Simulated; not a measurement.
# Cu2Ga2S4, PBE +U: a self-consistent calculation at fixed positions

Program: an electronic-structure code (development build), plane waves with its own PAW datasets. The cell is a known structure type with other elements put in, then strained and with its atoms displaced. It was generated, and needn't be a real material.

## Input

Lengths are in Å, energies in eV and positions fractional. Keys for the starting density, mixing and convergence are left out.

```yaml
crystal:
  lattice:
    - [0.025471, 5.313792, 0.010013]
    - [5.363311, 0.025471, 0.008444]
    - [2.686121, 2.659824, -5.330594]
  atoms:
    - { symbol: Cu, position: [0.007435, 0.019831, 0.998037], spin: 1, spin_axis: [-0.85748, 0.31727, -0.40505] }
    - { symbol: Cu, position: [0.745247, 0.244278, 0.514823], spin: 1, spin_axis: [0.15576, -0.7936, -0.58816] }
    - { symbol: Ga, position: [0.514858, 0.495555, 0.007903] }
    - { symbol: Ga, position: [0.260442, 0.766159, 0.495467] }
    - { symbol: S, position: [0.369711, 0.381812, 0.745642] }
    - { symbol: S, position: [0.636412, 0.127599, 0.242086] }
    - { symbol: S, position: [0.8639, 0.872819, 0.752703] }
    - { symbol: S, position: [0.128218, 0.62254, 0.254691] }
kpoints:
  mp_grid: { grid: [4, 4, 4], shift: [0.0, 0.5, 0.0] }
magnetization:
  noncollinear: true
  spin_orbit: false
scf:
  occupations: { method: fermi_dirac, width: 0.0154 }
hamiltonian:
  pseudopotentials: { kind: paw }
  xc: pbe
  hubbard:
    sites: [{ species: Cu, l: d, u_eff: 3.52 }]
    projectors: all-electron-ortho-atomic
basis:
  ecutwfc: 420
```

## Result

- Free energy: -24428.5435 eV per cell, -3053.5679 eV per atom (its zero depends on the PAW datasets)
- Energy extrapolated to zero smearing: -24428.5435 eV per cell
- Valence electrons: 88
- k-points at the start of the run: 64
- Spin: spinor wavefunctions, with every site's spin moment under 0.01 μB

Electrons near each atom are the smooth valence density's integral over a sphere (radii in Å: Cu 1.40, Ga 1.40, S 1.32). The spheres may overlap, only waves up to 11 Å⁻¹ are summed, and the values aren't ionic charges.

| Atom | Electrons |
|---|---|
| Cu 1 | 18.82 |
| Cu 2 | 18.80 |
| Ga 3 | 12.32 |
| Ga 4 | 12.29 |
| S 5 | 5.47 |
| S 6 | 5.52 |
| S 7 | 5.48 |
| S 8 | 5.41 |

Eigenvalues of the Hubbard occupation matrices (spin and orbital together):

- Cu 1 3d: 0.98 0.98 0.98 0.98 0.98 0.98 0.99 0.99 0.99 0.99
- Cu 2 3d: 0.98 0.98 0.98 0.98 0.98 0.98 0.99 0.99 0.99 0.99

Long-wave Fourier components of the smooth valence density, as the integral over the cell of the density times exp(-iG·r), in electrons:

| h k l | d, Å | Re | Im |
|---|---|---|---|
| 0 0 1 | 5.340 | 0.11 | 0.97 |
| 0 1 0 | 4.799 | 7.34 | -8.42 |
| 0 1 1 | 4.787 | 6.25 | 4.22 |
| 1 0 0 | 4.764 | 4.91 | 6.53 |
| 1 0 1 | 4.750 | 5.41 | -4.95 |
| 1 1 1 | 3.793 | -0.16 | -2.43 |
| 1 -1 0 | 3.757 | -0.13 | 0.57 |
| 1 1 0 | 3.099 | 47.6 | 7.45 |
| 1 1 2 | 3.085 | 47.5 | -17.4 |
| 1 -1 -1 | 3.073 | 47.7 | -9.27 |
| 1 -1 1 | 3.072 | 47.3 | 9.84 |
| 0 1 -1 | 2.970 | 2.90 | 2.89 |
| 1 0 -1 | 2.963 | 8.16 | -5.63 |
| 0 1 2 | 2.962 | 3.50 | -6.46 |

This state isn't known to be the ground state.
